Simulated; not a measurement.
# Co6MgP4, PBE: a self-consistent calculation at fixed positions

Program: an electronic-structure code (development build), plane waves with its own PAW datasets. The cell is disordered. It was generated, and needn't be a real material.

## Input

Lengths are in Å, energies in eV and positions fractional. Keys for the starting density, mixing and convergence are left out.

```yaml
crystal:
  lattice:
    - [4.352025, -1.586506, -1.017029]
    - [0.351922, 5.166126, 0.958666]
    - [0.975028, 0.722018, 6.026757]
  atoms:
    - { symbol: Co, position: [0.813534, 0.46532, 0.41105] }
    - { symbol: Co, position: [0.583597, 0.029154, 0.114337] }
    - { symbol: Co, position: [0.737853, 0.456744, 0.799697] }
    - { symbol: Co, position: [0.637443, 0.88574, 0.787532] }
    - { symbol: Co, position: [0.056037, 0.926261, 0.167055] }
    - { symbol: Co, position: [0.22435, 0.184221, 0.781536] }
    - { symbol: Mg, position: [0.365856, 0.606746, 0.440129] }
    - { symbol: P, position: [0.865568, 0.03646, 0.442038] }
    - { symbol: P, position: [0.191099, 0.672248, 0.972613] }
    - { symbol: P, position: [0.325382, 0.026695, 0.492211] }
    - { symbol: P, position: [0.411297, 0.366277, 0.173649] }
kpoints:
  mp_grid: { grid: [4, 4, 3], shift: [0.5, 0.0, 0.0] }
magnetization:
  spin_polarized: false
scf:
  occupations: { method: fermi_dirac }
  lower_state_search: "off"
hamiltonian:
  pseudopotentials: { kind: paw }
  xc: pbe
basis:
  ecutwfc: 420
```

## Result

- Free energy: -35700.8358 eV per cell, -3245.5305 eV per atom (its zero depends on the PAW datasets)
- Energy extrapolated to zero smearing: -35700.5777 eV per cell
- Valence electrons: 132
- k-points at the start of the run: 24
- Spin: not polarised

Electrons near each atom are the smooth valence density's integral over a sphere (radii in Å: Co 1.39, Mg 1.40, P 1.39). The spheres may overlap, only waves up to 11 Å⁻¹ are summed, and the values aren't ionic charges.

| Atom | Electrons |
|---|---|
| Co 1 | 16.88 |
| Co 2 | 17.11 |
| Co 3 | 16.62 |
| Co 4 | 16.92 |
| Co 5 | 17.21 |
| Co 6 | 16.73 |
| Mg 7 | 9.61 |
| P 8 | 5.09 |
| P 9 | 4.87 |
| P 10 | 5.22 |
| P 11 | 5.16 |

Long-wave Fourier components of the smooth valence density, as its integral over the cell times exp(-iG·r), in electrons:

| h k l | d, Å | Re | Im |
|---|---|---|---|
| 0 0 1 | 5.856 | 7.66 | 5.69 |
| 0 1 0 | 4.802 | 12.4 | -2.71 |
| 1 0 0 | 4.515 | -7.95 | 16.0 |
| 0 1 1 | 4.382 | 35.6 | -7.11 |
| 1 -1 0 | 3.901 | 0.09 | -13.0 |
| 1 -1 -1 | 3.688 | 7.38 | -12.7 |
| 1 0 -1 | 3.596 | 0.37 | 9.45 |
| 1 0 1 | 3.555 | -9.68 | -11.2 |
| 0 1 -1 | 3.279 | 17.3 | 6.49 |
| 1 -1 1 | 2.933 | -3.74 | 11.2 |
| 0 0 2 | 2.928 | -23.3 | 11.0 |
| 0 1 2 | 2.898 | -10.4 | -29.0 |
| 1 1 0 | 2.897 | -9.15 | -15.7 |
| 1 1 1 | 2.787 | 9.25 | -10.5 |

This state isn't known to be the ground state.
